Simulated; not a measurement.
# BP, r2SCAN: a self-consistent calculation at fixed positions

Program: an electronic-structure code (development build), plane waves with its own PAW datasets. The cell matches entry 9008835 of the Crystallography Open Database, at 0.995 times its volume per atom.

## Input

Lengths are in Å, energies in eV and positions fractional. Keys for the starting density, mixing and convergence are left out.

```yaml
crystal:
  lattice:
    - [0.0, 2.264876, 2.264876]
    - [2.264876, 0.0, 2.264876]
    - [2.264876, 2.264876, 0.0]
  atoms:
    - { symbol: B, position: [0.0, 0.0, 0.0] }
    - { symbol: P, position: [0.25, 0.25, 0.25] }
kpoints:
  mp_grid: { grid: [7, 7, 7], shift: [0.0, 0.0, 0.0] }
magnetization:
  spin_polarized: false
scf:
  occupations: { method: cold, width: 0.0181 }
  lower_state_search: "off"
hamiltonian:
  pseudopotentials: { kind: paw }
  xc: r2scan
basis:
  ecutwfc: 500
```

## Result

- Free energy: -916.6812 eV per cell, -458.3406 eV per atom (its zero depends on the PAW datasets)
- Energy extrapolated to zero smearing: -916.6812 eV per cell
- Valence electrons: 8
- k-points at the start of the run: 20
- Spin: not polarised

Electrons near each atom are the smooth valence density's integral over a sphere (radii in Å: B 1.15, P 1.39). The spheres may overlap, only waves up to 11 Å⁻¹ are summed, and the values aren't ionic charges.

| Atom | Electrons |
|---|---|
| B 1 | 3.32 |
| P 2 | 5.24 |

Long-wave Fourier components of the smooth valence density, as its integral over the cell times exp(-iG·r), in electrons:

| h k l | d, Å | Re | Im |
|---|---|---|---|
| 0 0 1 | 2.615 | 1.19 | -1.27 |
| 0 1 0 | 2.615 | 1.19 | -1.27 |
| 1 0 0 | 2.615 | 1.19 | -1.27 |
| 1 1 1 | 2.615 | 1.19 | 1.27 |
| 0 1 1 | 2.265 | 0.05 | 0.00 |
| 1 0 1 | 2.265 | 0.05 | 0.00 |
| 1 1 0 | 2.265 | 0.05 | 0.00 |
| 0 1 2 | 1.366 | -0.11 | -0.28 |
| 0 2 1 | 1.366 | -0.11 | -0.28 |
| 1 0 2 | 1.366 | -0.11 | -0.28 |
| 1 1 -1 | 1.366 | -0.11 | 0.28 |
| 1 2 0 | 1.366 | -0.11 | -0.28 |
| 1 2 2 | 1.366 | -0.11 | 0.28 |
| 1 -1 1 | 1.366 | -0.11 | 0.28 |

This state isn't known to be the ground state.
